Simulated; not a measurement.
# Cs4F8Co2Si2, r2SCAN: a self-consistent calculation at fixed positions

Program: an electronic-structure code (development build), plane waves with its own PAW datasets. The cell is a known structure type with other elements put in, at an estimated volume. It was generated, and needn't be a real material.

## Input

Lengths are in Å, energies in eV and positions fractional. Keys for the starting density, mixing and convergence are left out.

```yaml
crystal:
  lattice:
    - [5.924321, 0.0, 0.0]
    - [2.962161, -6.322497, 0.0]
    - [0.0, 0.0, -8.296084]
  atoms:
    - { symbol: Cs, position: [0.0739, 0.8522, 0.7698] }
    - { symbol: Cs, position: [0.9261, 0.1478, 0.2698] }
    - { symbol: Cs, position: [0.5915, 0.817, 0.4201] }
    - { symbol: Cs, position: [0.4085, 0.183, 0.9201] }
    - { symbol: F, position: [0.646, 0.708, 0.79] }
    - { symbol: F, position: [0.354, 0.292, 0.29] }
    - { symbol: Co, position: [0.7935, 0.413, 0.6921], spin: 3.0 }
    - { symbol: Co, position: [0.2065, 0.587, 0.1921], spin: 3.0 }
    - { symbol: Si, position: [0.6977, 0.6046, 0.9795] }
    - { symbol: Si, position: [0.3023, 0.3954, 0.4795] }
    - { symbol: F, position: [0.4335, 0.683, 0.08] }
    - { symbol: F, position: [0.5665, 0.317, 0.58] }
    - { symbol: F, position: [0.8835, 0.683, 0.08] }
    - { symbol: F, position: [0.1165, 0.317, 0.58] }
    - { symbol: F, position: [0.827, 0.346, 0.942] }
    - { symbol: F, position: [0.173, 0.654, 0.442] }
kpoints:
  mp_grid: { grid: [4, 3, 2], shift: [0.5, 0.0, 0.5] }
magnetization:
  spin_polarized: true
scf:
  occupations: { method: fermi_dirac }
hamiltonian:
  pseudopotentials: { kind: paw }
  xc: r2scan
basis:
  ecutwfc: 500
```

## Result

- Free energy: -40759.0080 eV per cell, -2547.4380 eV per atom (its zero depends on the PAW datasets)
- Energy extrapolated to zero smearing: -40758.8953 eV per cell
- Valence electrons: 134
- k-points at the start of the run: 6
- Spin: collinear
- Total spin moment of the cell: about 3.5 μB

Electrons near each atom are the smooth valence density's integral over a sphere (radii in Å: Cs 1.40, F 0.96, Co 1.39, Si 1.40). The spheres may overlap, only waves up to 11 Å⁻¹ are summed, and the values aren't ionic charges. The spin moments are the program's own, from other spheres that don't overlap.

| Atom | Electrons | Spin moment, μB |
|---|---|---|
| Cs 1 | 6.72 | -0.01 |
| Cs 2 | 6.72 | -0.01 |
| Cs 3 | 6.73 | -0.01 |
| Cs 4 | 6.73 | -0.01 |
| F 5 | 6.83 | 0.00 |
| F 6 | 6.83 | 0.00 |
| Co 7 | 16.68 | 1.68 |
| Co 8 | 16.68 | 1.68 |
| Si 9 | 6.72 | 0.00 |
| Si 10 | 6.72 | 0.00 |
| F 11 | 6.84 | 0.00 |
| F 12 | 6.84 | 0.00 |
| F 13 | 6.84 | 0.00 |
| F 14 | 6.84 | 0.00 |
| F 15 | 6.83 | 0.00 |
| F 16 | 6.83 | 0.00 |

Long-wave Fourier components of the smooth valence density, as its integral over the cell times exp(-iG·r), in electrons:

| h k l | d, Å | Re | Im |
|---|---|---|---|
| 0 1 0 | 6.322 | -39.8 | 0.00 |
| 1 1 0 | 5.365 | 3.30 | 0.00 |
| 1 0 0 | 5.365 | 3.30 | 0.00 |
| 0 1 1 | 5.029 | 13.2 | 14.0 |
| 0 1 -1 | 5.029 | -13.2 | 14.0 |
| 1 0 1 | 4.505 | -31.4 | 3.77 |
| 1 0 -1 | 4.505 | 31.4 | 3.77 |
| 1 1 1 | 4.505 | 31.4 | -3.77 |
| 1 1 -1 | 4.505 | -31.4 | -3.77 |
| 0 0 2 | 4.148 | -10.8 | -14.1 |
| 0 1 2 | 3.468 | 5.23 | 20.6 |
| 0 1 -2 | 3.468 | 5.23 | -20.6 |
| 1 2 0 | 3.434 | -12.2 | 0.00 |
| 1 -1 0 | 3.434 | -12.2 | 0.00 |

This state isn't known to be the ground state.
